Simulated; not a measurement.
# NZnLi, a composed functional: a self-consistent calculation at fixed positions

Program: an electronic-structure code (development build), plane waves with its own PAW datasets. The cell is strained, with displaced atoms. It was generated, and needn't be a real material.

## Input

Lengths are in Å, energies in eV and positions fractional. Keys for the starting density, mixing and convergence are left out.

```yaml
crystal:
  lattice:
    - [0.023536, 2.455722, 2.439066]
    - [2.478325, -0.005255, 2.467857]
    - [2.513608, 2.519795, -0.040538]
  atoms:
    - { symbol: "N", position: [0.032437, 0.958257, 0.999683] }
    - { symbol: Zn, position: [0.756518, 0.753708, 0.725173] }
    - { symbol: Li, position: [0.205995, 0.258004, 0.232949] }
kpoints:
  mp_grid: { grid: [6, 6, 6], shift: [0.5, 0.5, 0.5] }
magnetization:
  spin_polarized: false
scf:
  occupations: { method: gaussian, width: 0.035 }
  lower_state_search: "off"
hamiltonian:
  pseudopotentials: { kind: paw }
  xc: { exchange: r2scan, correlation: pbesol }
basis:
  ecutwfc: 500
```

## Result

- Free energy: -3923.2282 eV per cell, -1307.7427 eV per atom (its zero depends on the PAW datasets)
- Energy extrapolated to zero smearing: -3923.2282 eV per cell
- Valence electrons: 20
- k-points at the start of the run: 108
- Spin: not polarised

Electrons near each atom are the smooth valence density's integral over a sphere (radii in Å: N 1.02, Zn 1.40, Li 1.40). The spheres may overlap, only waves up to 11 Å⁻¹ are summed, and the values aren't ionic charges.

| Atom | Electrons |
|---|---|
| N 1 | 4.85 |
| Zn 2 | 11.57 |
| Li 3 | 3.59 |

Long-wave Fourier components of the smooth valence density, as the integral over the cell of the density times exp(-iG·r), in electrons:

| h k l | d, Å | Re | Im |
|---|---|---|---|
| 0 0 1 | 2.921 | 2.38 | 6.37 |
| 0 1 0 | 2.866 | 3.37 | 7.28 |
| 1 1 1 | 2.858 | 3.53 | -6.25 |
| 1 0 0 | 2.822 | 4.12 | 5.72 |
| 1 0 1 | 2.489 | -6.27 | -2.09 |
| 0 1 1 | 2.484 | -6.41 | -0.35 |
| 1 1 0 | 2.473 | -6.32 | 0.28 |
| 0 1 -1 | 1.779 | 8.60 | -0.87 |
| 1 1 2 | 1.779 | 8.45 | 2.12 |
| 1 0 -1 | 1.756 | 8.50 | -1.21 |
| 1 2 1 | 1.749 | 8.42 | 1.23 |
| 1 -1 0 | 1.738 | 8.30 | -0.31 |
| 2 1 1 | 1.730 | 8.22 | 0.86 |
| 1 0 2 | 1.522 | 1.73 | -3.92 |

This state isn't known to be the ground state.
